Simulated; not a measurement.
# CaNi2, PBE: a self-consistent calculation at fixed positions

Program: an electronic-structure code (development build), plane waves with its own PAW datasets. The cell is a known structure type with other elements put in, at an estimated volume. It was generated, and needn't be a real material.

## Input

Lengths are in Å, energies in eV and positions fractional. Keys for the starting density, mixing and convergence are left out.

```yaml
crystal:
  lattice:
    - [1.938288, 3.357211, 0.0]
    - [-1.938288, 3.357211, 0.0]
    - [0.0, 0.0, 3.757357]
  atoms:
    - { symbol: Ca, position: [0.0, 0.0, 0.0] }
    - { symbol: Ni, position: [0.3333, 0.3334, 0.5] }
    - { symbol: Ni, position: [0.6666, 0.6667, 0.5] }
kpoints:
  mp_grid: { grid: [5, 5, 5], shift: [0.0, 0.0, 0.0] }
magnetization:
  spin_polarized: false
scf:
  occupations: { method: tetrahedron }
  lower_state_search: "off"
hamiltonian:
  pseudopotentials: { kind: paw }
  xc: pbe
basis:
  ecutwfc: 420
```

## Result

- Free energy: -13496.3826 eV per cell, -4498.7942 eV per atom (its zero depends on the PAW datasets)
- Valence electrons: 46
- k-points at the start of the run: 27
- Spin: not polarised

Electrons near each atom are the smooth valence density's integral over a sphere (radii in Å: Ca 1.40, Ni 1.38). The spheres may overlap, only waves up to 11 Å⁻¹ are summed, and the values aren't ionic charges.

| Atom | Electrons |
|---|---|
| Ca 1 | 8.58 |
| Ni 2 | 17.88 |
| Ni 3 | 17.88 |

Long-wave Fourier components of the smooth valence density, as its integral over the cell times exp(-iG·r), in electrons:

| h k l | d, Å | Re | Im |
|---|---|---|---|
| 0 0 1 | 3.757 | -23.2 | 0.00 |
| 0 1 0 | 3.357 | -8.14 | 0.00 |
| 1 0 0 | 3.357 | -8.14 | 0.00 |
| 1 1 0 | 3.357 | -8.14 | 0.00 |
| 0 1 1 | 2.503 | 17.0 | 0.00 |
| 0 1 -1 | 2.503 | 17.0 | 0.00 |
| 1 0 1 | 2.503 | 17.0 | 0.00 |
| 1 0 -1 | 2.503 | 17.0 | 0.00 |
| 1 1 1 | 2.503 | 17.0 | 0.00 |
| 1 1 -1 | 2.503 | 17.0 | 0.00 |
| 1 -1 0 | 1.938 | 23.8 | 0.01 |
| 1 2 0 | 1.938 | 23.8 | -0.01 |
| 2 1 0 | 1.938 | 23.8 | 0.01 |
| 0 0 2 | 1.879 | 22.9 | 0.00 |

This state isn't known to be the ground state.
